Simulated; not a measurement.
# Ni2P4, a composed functional: a self-consistent calculation at fixed positions

Program: an electronic-structure code (development build), plane waves with its own PAW datasets. The cell is a known structure type with other elements put in, at an estimated volume. It was generated, and needn't be a real material.

## Input

Lengths are in Å, energies in eV and positions fractional. Keys for the starting density, mixing and convergence are left out.

```yaml
crystal:
  lattice:
    - [5.0907, 0.0, 0.0]
    - [0.0, 5.861334, 0.0]
    - [0.0, 0.0, 2.8562]
  atoms:
    - { symbol: Ni, position: [0.0, 0.0, 0.0], spin: 2.0 }
    - { symbol: Ni, position: [0.5, 0.5, 0.5], spin: 2.0 }
    - { symbol: P, position: [0.1617, 0.3727, 0.0], spin: 0.0 }
    - { symbol: P, position: [0.8383, 0.6273, 0.0], spin: 0.0 }
    - { symbol: P, position: [0.6617, 0.1273, 0.5], spin: 0.0 }
    - { symbol: P, position: [0.3383, 0.8727, 0.5], spin: 0.0 }
kpoints:
  mp_grid: { grid: [4, 3, 6], shift: [0, 0, 0] }
magnetization:
  spin_polarized: true
scf:
  occupations: { method: fermi_dirac }
hamiltonian:
  pseudopotentials: { kind: paw }
  xc: { preset: r2scan0, exx: 0.172 }
basis:
  ecutwfc: 500
```

## Result

- Free energy: -14723.8801 eV per cell, -2453.9800 eV per atom (its zero depends on the PAW datasets)
- Energy extrapolated to zero smearing: -14723.8655 eV per cell
- Valence electrons: 56
- k-points at the start of the run: 24
- Spin: collinear
- Total spin moment of the cell: about 1.5 μB

Electrons near each atom are the smooth valence density's integral over a sphere (radii in Å: Ni 1.38, P 1.39). The spheres may overlap, only waves up to 11 Å⁻¹ are summed, and the values aren't ionic charges. The spin moments are the program's own, from other spheres that don't overlap.

| Atom | Electrons | Spin moment, μB |
|---|---|---|
| Ni 1 | 18.04 | 0.72 |
| Ni 2 | 18.04 | 0.72 |
| P 3 | 4.66 | 0.03 |
| P 4 | 4.66 | 0.03 |
| P 5 | 4.66 | 0.03 |
| P 6 | 4.66 | 0.03 |

Long-wave Fourier components of the smooth valence density, as the integral over the cell of the density times exp(-iG·r), in electrons:

| h k l | d, Å | Re | Im |
|---|---|---|---|
| 1 1 0 | 3.844 | 26.2 | 0.00 |
| 1 -1 0 | 3.844 | 26.2 | 0.00 |
| 0 2 0 | 2.931 | 26.7 | 0.00 |
| 0 1 1 | 2.568 | 21.9 | 0.00 |
| 0 1 -1 | 2.568 | 21.9 | 0.00 |
| 2 0 0 | 2.545 | 22.9 | 0.00 |
| 1 2 0 | 2.540 | 3.68 | 0.00 |
| 1 -2 0 | 2.540 | -3.68 | 0.00 |
| 1 0 1 | 2.491 | 26.8 | 0.00 |
| 1 0 -1 | 2.491 | 26.8 | 0.00 |
| 2 1 0 | 2.335 | -2.14 | 0.00 |
| 2 -1 0 | 2.335 | 2.14 | 0.00 |
| 1 1 1 | 2.292 | -1.78 | 0.00 |
| 1 1 -1 | 2.292 | -1.78 | 0.00 |

This state isn't known to be the ground state.
